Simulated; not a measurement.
# Rb2Cu2Y2S6, PBE: a self-consistent calculation at fixed positions

Program: an electronic-structure code (development build), plane waves with its own PAW datasets. The cell is a known structure type with other elements put in, then strained and with its atoms displaced. It was generated, and needn't be a real material.

## Input

Lengths are in Å, energies in eV and positions fractional. Keys for the starting density, mixing and convergence are left out.

```yaml
crystal:
  lattice:
    - [4.12673, -0.084741, 0.014811]
    - [2.211623, -7.29347, -0.185734]
    - [-0.03826, -0.28518, -11.126793]
  atoms:
    - { symbol: Rb, position: [0.778892, 0.534313, 0.743957] }
    - { symbol: Rb, position: [0.249942, 0.485534, 0.237887] }
    - { symbol: Cu, position: [0.461872, 0.070681, 0.75988] }
    - { symbol: Cu, position: [0.509906, 0.935969, 0.237742] }
    - { symbol: "Y", position: [0.942916, 0.02983, 0.002695] }
    - { symbol: "Y", position: [0.015968, 0.997557, 0.505742] }
    - { symbol: S, position: [0.072383, 0.886158, 0.768956] }
    - { symbol: S, position: [0.947918, 0.121993, 0.254373] }
    - { symbol: S, position: [0.352739, 0.253552, 0.933536] }
    - { symbol: S, position: [0.56539, 0.767724, 0.445929] }
    - { symbol: S, position: [0.625905, 0.740331, 0.060862] }
    - { symbol: S, position: [0.407467, 0.239362, 0.558732] }
kpoints:
  mp_grid: { grid: [5, 3, 2], shift: [0.0, 0.0, 0.0] }
magnetization:
  spin_polarized: false
scf:
  occupations: { method: fermi_dirac }
  lower_state_search: "off"
hamiltonian:
  pseudopotentials: { kind: paw }
  xc: pbe
basis:
  ecutwfc: 420
```

## Result

- Free energy: -32908.8254 eV per cell, -2742.4021 eV per atom (its zero depends on the PAW datasets)
- Energy extrapolated to zero smearing: -32908.6624 eV per cell
- Valence electrons: 114
- k-points at the start of the run: 16
- Spin: not polarised

Electrons near each atom are the smooth valence density's integral over a sphere (radii in Å: Rb 1.40, Cu 1.40, Y 1.40, S 1.32). The spheres may overlap, only waves up to 11 Å⁻¹ are summed, and the values aren't ionic charges.

| Atom | Electrons |
|---|---|
| Rb 1 | 7.45 |
| Rb 2 | 7.45 |
| Cu 3 | 18.37 |
| Cu 4 | 18.31 |
| Y 5 | 8.75 |
| Y 6 | 8.80 |
| S 7 | 5.28 |
| S 8 | 5.29 |
| S 9 | 5.34 |
| S 10 | 5.30 |
| S 11 | 5.19 |
| S 12 | 5.25 |

Long-wave Fourier components of the smooth valence density, as its integral over the cell times exp(-iG·r), in electrons:

| h k l | d, Å | Re | Im |
|---|---|---|---|
| 0 0 1 | 11.115 | 3.23 | 0.53 |
| 0 1 0 | 7.239 | 44.5 | -1.54 |
| 0 1 1 | 6.217 | 13.9 | -1.09 |
| 0 1 -1 | 5.926 | -11.9 | -1.41 |
| 0 0 2 | 5.558 | -26.5 | -1.52 |
| 0 1 2 | 4.524 | -7.31 | 0.50 |
| 0 1 -2 | 4.301 | -11.4 | -1.92 |
| 1 1 0 | 4.010 | -22.9 | -2.52 |
| 1 0 0 | 3.924 | -22.4 | -2.60 |
| 1 1 1 | 3.780 | -7.70 | -0.21 |
| 1 1 -1 | 3.765 | 1.83 | 4.37 |
| 1 0 -1 | 3.726 | -1.01 | 0.80 |
| 0 0 3 | 3.705 | -9.01 | 0.66 |
| 1 0 1 | 3.674 | -0.34 | 3.47 |

This state isn't known to be the ground state.
